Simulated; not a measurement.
# Be4Sn8, a composed functional: a self-consistent calculation at fixed positions

Program: an electronic-structure code (development build), plane waves with its own PAW datasets. The cell is a known structure type with other elements put in, at an estimated volume, with no exact symmetry. It was generated, and needn't be a real material.

## Input

Lengths are in Å, energies in eV and positions fractional. Keys for the starting density, mixing and convergence are left out.

```yaml
crystal:
  lattice:
    - [-0.06306026, 5.31359963, -0.00061978]
    - [0.07935801, -2.65785531, 9.45780282]
    - [4.5099077, 2.60199353, 0.02410318]
  atoms:
    - { symbol: Be, position: [0.117763, 0.216216, 0.99482] }
    - { symbol: Be, position: [0.858649, 0.769389, 0.004136] }
    - { symbol: Be, position: [0.110157, 0.237077, 0.515358] }
    - { symbol: Be, position: [0.407892, 0.721424, 0.50362] }
    - { symbol: Sn, position: [0.35689, 0.824609, 0.040707] }
    - { symbol: Sn, position: [0.636167, 0.184156, 0.952748] }
    - { symbol: Sn, position: [0.857491, 0.662341, 0.488536] }
    - { symbol: Sn, position: [0.677461, 0.329586, 0.542771] }
    - { symbol: Sn, position: [0.791802, 0.984888, 0.327403] }
    - { symbol: Sn, position: [0.136027, 0.999942, 0.736843] }
    - { symbol: Sn, position: [0.481583, 0.485592, 0.154114] }
    - { symbol: Sn, position: [0.063289, 0.501663, 0.855384] }
kpoints:
  mp_grid: { grid: [4, 2, 4], shift: [0.0, 0.5, 0.0] }
magnetization:
  spin_polarized: false
scf:
  occupations: { method: fermi_dirac, width: 0.0179 }
  lower_state_search: "off"
hamiltonian:
  pseudopotentials: { kind: paw }
  xc: { exchange: b88, correlation: lyp }
basis:
  ecutwfc: 420
```

## Result

- Free energy: -48686.7445 eV per cell, -4057.2287 eV per atom (its zero depends on the PAW datasets)
- Energy extrapolated to zero smearing: -48686.7413 eV per cell
- Valence electrons: 120
- k-points at the start of the run: 16
- Spin: not polarised

Electrons near each atom are the smooth valence density's integral over a sphere (radii in Å: Be 1.31, Sn 1.40). The spheres may overlap, only waves up to 11 Å⁻¹ are summed, and the values aren't ionic charges.

| Atom | Electrons |
|---|---|
| Be 1 | 1.84 |
| Be 2 | 1.85 |
| Be 3 | 1.74 |
| Be 4 | 1.73 |
| Sn 5 | 12.35 |
| Sn 6 | 12.47 |
| Sn 7 | 12.37 |
| Sn 8 | 12.41 |
| Sn 9 | 12.40 |
| Sn 10 | 12.46 |
| Sn 11 | 12.37 |
| Sn 12 | 12.37 |

Long-wave Fourier components of the smooth valence density, as its integral over the cell times exp(-iG·r), in electrons:

| h k l | d, Å | Re | Im |
|---|---|---|---|
| 0 1 0 | 9.457 | -1.53 | -0.43 |
| 0 2 0 | 4.729 | 14.0 | 3.18 |
| 0 0 1 | 4.540 | 6.37 | 3.49 |
| 1 -1 0 | 4.506 | -9.35 | -11.6 |
| 1 0 0 | 4.495 | -1.15 | 13.2 |
| 1 0 1 | 4.418 | -2.29 | -4.81 |
| 1 -1 1 | 4.408 | -1.46 | -0.76 |
| 0 1 1 | 4.110 | 9.46 | -0.40 |
| 0 1 -1 | 4.077 | -6.85 | -1.69 |
| 1 -2 0 | 3.744 | 5.97 | -0.13 |
| 1 1 0 | 3.724 | 15.7 | 7.18 |
| 1 1 1 | 3.692 | 15.3 | -6.44 |
| 1 -2 1 | 3.674 | 16.8 | 13.7 |
| 0 2 1 | 3.292 | 7.48 | 1.04 |

This state isn't known to be the ground state.
